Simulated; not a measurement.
# Sc7In7Ag14, PBE: a self-consistent calculation at fixed positions

Program: an electronic-structure code (development build), plane waves with its own PAW datasets. The cell is a slab in vacuum. It was generated, and needn't be a real material.

## Input

Lengths are in Å, energies in eV and positions fractional. Keys for the starting density, mixing and convergence are left out.

```yaml
crystal:
  lattice:
    - [4.894487, 0.0, 0.0]
    - [-2.459425, 4.353991, 0.0]
    - [0.0, 0.0, 42.7841751]
  atoms:
    - { symbol: Sc, position: [0.451907, 0.528758, 0.19867159] }
    - { symbol: Sc, position: [0.070254, 0.877093, 0.28938218] }
    - { symbol: Sc, position: [0.680026, 0.192414, 0.37867385] }
    - { symbol: Sc, position: [0.292798, 0.511015, 0.46686428] }
    - { symbol: Sc, position: [0.901804, 0.837771, 0.55783518] }
    - { symbol: Sc, position: [0.506783, 0.159532, 0.64502937] }
    - { symbol: Sc, position: [0.118692, 0.479523, 0.73636206] }
    - { symbol: In, position: [0.753245, 0.196653, 0.24314668] }
    - { symbol: In, position: [0.367649, 0.527194, 0.33385815] }
    - { symbol: In, position: [0.982858, 0.851486, 0.42326366] }
    - { symbol: In, position: [0.592861, 0.17286, 0.51163057] }
    - { symbol: In, position: [0.197931, 0.50279, 0.60172082] }
    - { symbol: In, position: [0.829315, 0.825913, 0.69151283] }
    - { symbol: In, position: [0.427404, 0.158774, 0.78122982] }
    - { symbol: Ag, position: [0.431273, 0.544999, 0.26708286] }
    - { symbol: Ag, position: [0.027143, 0.863171, 0.35490268] }
    - { symbol: Ag, position: [0.640838, 0.192861, 0.44589299] }
    - { symbol: Ag, position: [0.250164, 0.506014, 0.53718332] }
    - { symbol: Ag, position: [0.861748, 0.837372, 0.62378189] }
    - { symbol: Ag, position: [0.480001, 0.160244, 0.71333829] }
    - { symbol: Ag, position: [0.081504, 0.467634, 0.80132841] }
    - { symbol: Ag, position: [0.107991, 0.86573, 0.2214377] }
    - { symbol: Ag, position: [0.734803, 0.212418, 0.31234947] }
    - { symbol: Ag, position: [0.320146, 0.515469, 0.39920041] }
    - { symbol: Ag, position: [0.945049, 0.855908, 0.48884152] }
    - { symbol: Ag, position: [0.548297, 0.171533, 0.57906766] }
    - { symbol: Ag, position: [0.175999, 0.498382, 0.66888702] }
    - { symbol: Ag, position: [0.766615, 0.819936, 0.75680479] }
kpoints:
  mp_grid: { grid: [4, 4, 1], shift: [0.5, 0.0, 0.0] }
magnetization:
  spin_polarized: false
scf:
  occupations: { method: fermi_dirac, width: 0.0225 }
  lower_state_search: "off"
hamiltonian:
  pseudopotentials: { kind: paw }
  xc: pbe
efield:
  axis: 3
  dipole_correction: true
basis:
  ecutwfc: 420
```

## Result

- Free energy: -160408.0894 eV per cell, -5728.8603 eV per atom (its zero depends on the PAW datasets)
- Energy extrapolated to zero smearing: -160408.0747 eV per cell
- Valence electrons: 434
- k-points at the start of the run: 8
- Spin: not polarised

Electrons near each atom are the smooth valence density's integral over a sphere (radii in Å: Sc 1.40, In 1.40, Ag 1.40). The spheres may overlap, only waves up to 11 Å⁻¹ are summed, and the values aren't ionic charges.

| Atom | Electrons |
|---|---|
| Sc 1 | 9.27 |
| Sc 2 | 9.41 |
| Sc 3 | 9.42 |
| Sc 4 | 9.41 |
| Sc 5 | 9.42 |
| Sc 6 | 9.41 |
| Sc 7 | 9.43 |
| In 8 | 11.42 |
| In 9 | 11.49 |
| In 10 | 11.47 |
| In 11 | 11.46 |
| In 12 | 11.49 |
| In 13 | 11.46 |
| In 14 | 11.40 |
| Ag 15 | 18.08 |
| Ag 16 | 18.10 |
| Ag 17 | 18.11 |
| Ag 18 | 18.09 |
| Ag 19 | 18.11 |
| Ag 20 | 18.09 |
| Ag 21 | 17.95 |
| Ag 22 | 18.05 |
| Ag 23 | 18.10 |
| Ag 24 | 18.11 |
| Ag 25 | 18.10 |
| Ag 26 | 18.11 |
| Ag 27 | 18.09 |
| Ag 28 | 18.04 |

Long-wave Fourier components of the smooth valence density, as its integral over the cell times exp(-iG·r), in electrons:

| h k l | d, Å | Re | Im |
|---|---|---|---|
| 0 0 1 | 42.784 | -204 | 5.71 |
| 0 0 2 | 21.392 | -78.2 | 3.85 |
| 0 0 3 | 14.261 | 28.6 | -2.71 |
| 0 0 4 | 10.696 | 52.3 | -6.77 |
| 0 0 5 | 8.557 | 18.1 | 0.38 |
| 0 0 6 | 7.131 | -25.4 | 4.43 |
| 0 0 7 | 6.112 | -26.6 | 1.35 |
| 0 0 8 | 5.348 | -2.86 | 4.91 |
| 0 0 9 | 4.754 | 24.4 | -9.68 |
| 0 1 0 | 4.354 | -9.64 | 0.97 |
| 0 1 1 | 4.332 | 5.11 | -0.42 |
| 0 1 -1 | 4.332 | -12.6 | 5.56 |
| 0 0 10 | 4.278 | 13.4 | -4.47 |
| 1 -1 0 | 4.272 | 2.49 | 1.14 |

This state isn't known to be the ground state.
